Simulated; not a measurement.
# Cs2Cl6Sn, a composed functional: a self-consistent calculation at fixed positions

Program: an electronic-structure code (development build), plane waves with its own PAW datasets. The cell is disordered. It was generated, and needn't be a real material.

## Input

Lengths are in Å, energies in eV and positions fractional. Keys for the starting density, mixing and convergence are left out.

```yaml
crystal:
  lattice:
    - [6.555437, -0.546166, -0.2033]
    - [-1.581029, 7.411724, 1.745204]
    - [-1.534666, 0.512341, 6.13649]
  atoms:
    - { symbol: Cs, position: [0.291116, 0.247164, 0.90385] }
    - { symbol: Cs, position: [0.592411, 0.826326, 0.885018] }
    - { symbol: Cl, position: [0.762947, 0.30497, 0.71512] }
    - { symbol: Cl, position: [0.173593, 0.652008, 0.489057] }
    - { symbol: Cl, position: [0.115847, 0.763057, 0.056508] }
    - { symbol: Cl, position: [0.840252, 0.657953, 0.609483] }
    - { symbol: Cl, position: [0.806286, 0.46453, 0.301875] }
    - { symbol: Cl, position: [0.186371, 0.001832, 0.446429] }
    - { symbol: Sn, position: [0.772468, 0.077619, 0.330965] }
kpoints:
  mp_grid: { grid: [3, 3, 3], shift: [0.5, 0.0, 0.0] }
magnetization:
  spin_polarized: false
scf:
  occupations: { method: gaussian, width: 0.2047 }
  lower_state_search: "off"
hamiltonian:
  pseudopotentials: { kind: paw }
  xc: { exchange: { slater: 0.35, rpw86: 0.65 }, correlation: pbe }
basis:
  ecutwfc: 420
```

## Result

- Free energy: -23667.3168 eV per cell, -2629.7019 eV per atom (its zero depends on the PAW datasets)
- Energy extrapolated to zero smearing: -23667.2227 eV per cell
- Valence electrons: 74
- k-points at the start of the run: 14
- Spin: not polarised

Electrons near each atom are the smooth valence density's integral over a sphere (radii in Å: Cs 1.40, Cl 1.28, Sn 1.40). The spheres may overlap, only waves up to 11 Å⁻¹ are summed, and the values aren't ionic charges.

| Atom | Electrons |
|---|---|
| Cs 1 | 6.66 |
| Cs 2 | 6.67 |
| Cl 3 | 6.12 |
| Cl 4 | 6.10 |
| Cl 5 | 6.07 |
| Cl 6 | 6.09 |
| Cl 7 | 6.13 |
| Cl 8 | 6.13 |
| Sn 9 | 11.87 |

Long-wave Fourier components of the smooth valence density, as the integral over the cell of the density times exp(-iG·r), in electrons:

| h k l | d, Å | Re | Im |
|---|---|---|---|
| 0 1 0 | 7.135 | 5.79 | 2.64 |
| 1 0 0 | 6.176 | 9.71 | 10.7 |
| 0 0 1 | 5.843 | -9.06 | -2.68 |
| 0 1 1 | 5.329 | -1.23 | -6.82 |
| 1 -1 0 | 5.261 | -10.3 | -5.46 |
| 1 -1 -1 | 4.956 | 4.09 | -3.18 |
| 1 0 -1 | 4.740 | -12.5 | -0.49 |
| 1 1 0 | 4.242 | 3.55 | 3.08 |
| 0 1 -1 | 3.995 | 1.26 | 6.83 |
| 1 0 1 | 3.877 | -3.82 | -12.3 |
| 1 -2 -1 | 3.623 | -7.10 | -2.70 |
| 0 2 0 | 3.568 | -3.79 | -7.13 |
| 0 2 1 | 3.526 | -20.2 | -3.55 |
| 1 1 1 | 3.489 | -1.41 | -8.99 |

This state isn't known to be the ground state.
